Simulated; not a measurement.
# Ce3Ag, PBE: a self-consistent calculation at fixed positions

Program: an electronic-structure code (development build), plane waves with its own PAW datasets. The cell is a known structure type with other elements put in, then strained and with its atoms displaced. It was generated, and needn't be a real material.

## Input

Lengths are in Å, energies in eV and positions fractional. Keys for the starting density, mixing and convergence are left out.

```yaml
crystal:
  lattice:
    - [4.995742, -0.012546, -0.019123]
    - [-0.012546, 4.958842, -0.001732]
    - [-0.019123, -0.001732, 4.983669]
  atoms:
    - { symbol: Ce, position: [0.983554, 0.523855, 0.482585] }
    - { symbol: Ce, position: [0.488904, 0.991819, 0.510425] }
    - { symbol: Ce, position: [0.502056, 0.494572, 0.006065] }
    - { symbol: Ag, position: [0.010127, 0.016858, 0.996476] }
kpoints:
  mp_grid: { grid: [4, 4, 4], shift: [0.0, 0.0, 0.5] }
magnetization:
  spin_polarized: false
scf:
  occupations: { method: fermi_dirac, width: 0.1152 }
  lower_state_search: "off"
hamiltonian:
  pseudopotentials: { kind: paw }
  xc: pbe
basis:
  ecutwfc: 420
```

## Result

- Free energy: -27316.9700 eV per cell, -6829.2425 eV per atom (its zero depends on the PAW datasets)
- Energy extrapolated to zero smearing: -27316.5103 eV per cell
- Valence electrons: 55
- k-points at the start of the run: 32
- Spin: not polarised

Electrons near each atom are the smooth valence density's integral over a sphere (radii in Å: Ce 1.40, Ag 1.40). The spheres may overlap, only waves up to 11 Å⁻¹ are summed, and the values aren't ionic charges.

| Atom | Electrons |
|---|---|
| Ce 1 | 9.38 |
| Ce 2 | 9.38 |
| Ce 3 | 9.38 |
| Ag 4 | 17.99 |

Long-wave Fourier components of the smooth valence density, as its integral over the cell times exp(-iG·r), in electrons:

| h k l | d, Å | Re | Im |
|---|---|---|---|
| 1 0 0 | 4.996 | 7.98 | -0.65 |
| 0 0 1 | 4.984 | 8.10 | -0.32 |
| 0 1 0 | 4.959 | 8.04 | -0.34 |
| 1 0 -1 | 3.542 | 8.21 | -0.55 |
| 1 -1 0 | 3.528 | 8.48 | -1.23 |
| 0 1 -1 | 3.516 | 8.06 | -4.37 |
| 1 0 1 | 3.515 | 8.45 | -1.48 |
| 0 1 1 | 3.514 | 8.27 | -1.31 |
| 1 1 0 | 3.510 | 8.16 | -2.69 |
| 1 -1 -1 | 2.886 | 24.9 | 1.17 |
| 1 1 -1 | 2.878 | 24.5 | -1.94 |
| 1 -1 1 | 2.873 | 24.4 | 1.71 |
| 1 1 1 | 2.862 | 24.5 | -1.36 |
| 2 0 0 | 2.498 | 20.0 | -0.40 |

This state isn't known to be the ground state.
